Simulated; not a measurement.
# ScAu2, r2SCAN: a self-consistent calculation at fixed positions

Program: an electronic-structure code (development build), plane waves with its own PAW datasets. The cell is a known structure type with other elements put in, at an estimated volume. It was generated, and needn't be a real material.

## Input

Lengths are in Å, energies in eV and positions fractional. Keys for the starting density, mixing and convergence are left out.

```yaml
crystal:
  lattice:
    - [0.0, 2.960254, 2.960254]
    - [2.960254, 0.0, 2.960254]
    - [2.960254, 2.960254, 0.0]
  atoms:
    - { symbol: Sc, position: [0.0, 0.0, 0.0] }
    - { symbol: Au, position: [0.25, 0.25, 0.25] }
    - { symbol: Au, position: [0.75, 0.75, 0.75] }
kpoints:
  mp_grid: { grid: [5, 5, 5], shift: [0.0, 0.0, 0.0] }
magnetization:
  spin_polarized: false
scf:
  occupations: { method: fermi_dirac }
  lower_state_search: "off"
hamiltonian:
  pseudopotentials: { kind: paw }
  xc: r2scan
basis:
  ecutwfc: 500
```

## Result

- Free energy: -28467.9410 eV per cell, -9489.3137 eV per atom (its zero depends on the PAW datasets)
- Energy extrapolated to zero smearing: -28467.9226 eV per cell
- Valence electrons: 49
- k-points at the start of the run: 10
- Spin: not polarised

Electrons near each atom are the smooth valence density's integral over a sphere (radii in Å: Sc 1.40, Au 1.40). The spheres may overlap, only waves up to 11 Å⁻¹ are summed, and the values aren't ionic charges.

| Atom | Electrons |
|---|---|
| Sc 1 | 10.26 |
| Au 2 | 18.18 |
| Au 3 | 18.18 |

Long-wave Fourier components of the smooth valence density, as its integral over the cell times exp(-iG·r), in electrons:

| h k l | d, Å | Re | Im |
|---|---|---|---|
| 0 1 0 | 3.418 | 7.00 | 0.00 |
| 1 0 0 | 3.418 | 7.00 | 0.00 |
| 0 0 1 | 3.418 | 7.00 | 0.00 |
| 1 1 1 | 3.418 | 7.00 | 0.00 |
| 0 1 1 | 2.960 | -16.9 | 0.00 |
| 1 0 1 | 2.960 | -16.9 | 0.00 |
| 1 1 0 | 2.960 | -16.9 | 0.00 |
| 0 1 -1 | 2.093 | 19.5 | 0.00 |
| 1 0 -1 | 2.093 | 19.5 | 0.00 |
| 1 1 2 | 2.093 | 19.5 | 0.00 |
| 1 2 1 | 2.093 | 19.5 | 0.00 |
| 1 -1 0 | 2.093 | 19.5 | 0.00 |
| 2 1 1 | 2.093 | 19.5 | 0.00 |
| 0 2 1 | 1.785 | 3.34 | 0.00 |

This state isn't known to be the ground state.
